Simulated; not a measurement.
# O6As2B2, PBE: a self-consistent calculation at fixed positions

Program: an electronic-structure code (development build), plane waves with its own PAW datasets. The cell is a known structure type with other elements put in, at an estimated volume. It was generated, and needn't be a real material.

## Input

Lengths are in Å, energies in eV and positions fractional. Keys for the starting density, mixing and convergence are left out.

```yaml
crystal:
  lattice:
    - [2.465848, 4.270973, 0.0]
    - [-2.465848, 4.270973, 0.0]
    - [0.0, -2.847312, 5.259782]
  atoms:
    - { symbol: O, position: [0.95163, 0.25, 0.75] }
    - { symbol: O, position: [0.54837, 0.95163, 0.75] }
    - { symbol: O, position: [0.25, 0.54837, 0.75] }
    - { symbol: O, position: [0.04837, 0.75, 0.25] }
    - { symbol: O, position: [0.45163, 0.04837, 0.25] }
    - { symbol: O, position: [0.75, 0.45163, 0.25] }
    - { symbol: As, position: [0.0, 0.0, 0.0] }
    - { symbol: As, position: [0.5, 0.5, 0.5] }
    - { symbol: B, position: [0.25, 0.25, 0.75] }
    - { symbol: B, position: [0.75, 0.75, 0.25] }
kpoints:
  mp_grid: { grid: [5, 5, 4], shift: [0.5, 0.5, 0.0] }
magnetization:
  spin_polarized: false
scf:
  occupations: { method: gaussian, width: 0.1156 }
  lower_state_search: "off"
hamiltonian:
  pseudopotentials: { kind: paw }
  xc: pbe
basis:
  ecutwfc: 420
```

## Result

- Free energy: -13428.7511 eV per cell, -1342.8751 eV per atom (its zero depends on the PAW datasets)
- Energy extrapolated to zero smearing: -13428.7511 eV per cell
- Valence electrons: 72
- k-points at the start of the run: 33
- Spin: not polarised

Electrons near each atom are the smooth valence density's integral over a sphere (radii in Å: O 0.95, As 1.40, B 1.15). The spheres may overlap, only waves up to 11 Å⁻¹ are summed, and the values aren't ionic charges.

| Atom | Electrons |
|---|---|
| O 1 | 5.75 |
| O 2 | 5.75 |
| O 3 | 5.75 |
| O 4 | 5.75 |
| O 5 | 5.75 |
| O 6 | 5.75 |
| As 7 | 13.71 |
| As 8 | 13.71 |
| B 9 | 4.21 |
| B 10 | 4.21 |

Long-wave Fourier components of the smooth valence density, as its integral over the cell times exp(-iG·r), in electrons:

| h k l | d, Å | Re | Im |
|---|---|---|---|
| 0 1 -1 | 3.756 | 15.1 | 0.00 |
| 1 1 0 | 3.756 | 15.1 | 0.00 |
| 1 0 -1 | 3.756 | 15.1 | 0.00 |
| 0 1 1 | 2.898 | 24.9 | 0.00 |
| 1 0 1 | 2.898 | 24.9 | 0.00 |
| 1 1 -2 | 2.898 | 24.9 | 0.00 |
| 0 0 2 | 2.630 | -8.19 | 0.00 |
| 1 2 -1 | 2.466 | 7.81 | 0.00 |
| 1 -1 0 | 2.466 | 7.81 | 0.00 |
| 2 1 -1 | 2.466 | 7.81 | 0.00 |
| 1 2 0 | 2.233 | -17.2 | 0.00 |
| 1 2 -2 | 2.233 | 17.2 | 0.00 |
| 1 -1 1 | 2.233 | -17.2 | 0.00 |
| 1 -1 -1 | 2.233 | 17.2 | 0.00 |

This state isn't known to be the ground state.
